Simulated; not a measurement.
# RuNaS2, r2SCAN: a self-consistent calculation at fixed positions

Program: an electronic-structure code (development build), plane waves with its own PAW datasets. The cell is a known structure type with other elements put in, then strained and with its atoms displaced. It was generated, and needn't be a real material.

## Input

Lengths are in Å, energies in eV and positions fractional. Keys for the starting density, mixing and convergence are left out.

```yaml
crystal:
  lattice:
    - [1.808976, 3.223001, 0.037915]
    - [-1.92828, 3.291881, -0.038066]
    - [0.172232, -2.17178, 6.520145]
  atoms:
    - { symbol: Ru, position: [0.004412, 0.998305, 0.989311] }
    - { symbol: Na, position: [0.469817, 0.472135, 0.490478] }
    - { symbol: S, position: [0.262215, 0.279019, 0.768129] }
    - { symbol: S, position: [0.753304, 0.727706, 0.218827] }
kpoints:
  mp_grid: { grid: [6, 6, 3], shift: [0.0, 0.5, 0.0] }
magnetization:
  spin_polarized: false
scf:
  occupations: { method: gaussian, width: 0.1054 }
  lower_state_search: "off"
hamiltonian:
  pseudopotentials: { kind: paw }
  xc: r2scan
basis:
  ecutwfc: 500
```

## Result

- Free energy: -9192.8080 eV per cell, -2298.2020 eV per atom (its zero depends on the PAW datasets)
- Energy extrapolated to zero smearing: -9192.7863 eV per cell
- Valence electrons: 37
- k-points at the start of the run: 54
- Spin: not polarised

Electrons near each atom are the smooth valence density's integral over a sphere (radii in Å: Ru 1.40, Na 1.40, S 1.32). The spheres may overlap, only waves up to 11 Å⁻¹ are summed, and the values aren't ionic charges.

| Atom | Electrons |
|---|---|
| Ru 1 | 14.70 |
| Na 2 | 8.33 |
| S 3 | 5.27 |
| S 4 | 5.26 |

Long-wave Fourier components of the smooth valence density, as its integral over the cell times exp(-iG·r), in electrons:

| h k l | d, Å | Re | Im |
|---|---|---|---|
| 0 0 1 | 6.516 | 7.52 | 0.52 |
| 0 0 2 | 3.258 | 11.3 | 1.74 |
| 0 1 0 | 3.227 | 2.52 | -1.07 |
| 1 1 -1 | 3.211 | 3.84 | -2.95 |
| 1 0 0 | 3.165 | 3.22 | -1.56 |
| 0 1 -1 | 3.153 | 11.0 | 0.58 |
| 1 1 0 | 3.090 | 10.7 | 2.64 |
| 1 0 -1 | 3.000 | 11.0 | 0.43 |
| 1 0 1 | 2.715 | 19.0 | 1.89 |
| 1 1 -2 | 2.708 | 18.9 | -0.40 |
| 0 1 1 | 2.686 | 18.6 | 2.22 |
| 0 1 -2 | 2.563 | 1.42 | -1.31 |
| 1 1 1 | 2.503 | 1.21 | -2.09 |
| 1 0 -2 | 2.429 | 0.69 | -1.56 |

This state isn't known to be the ground state.
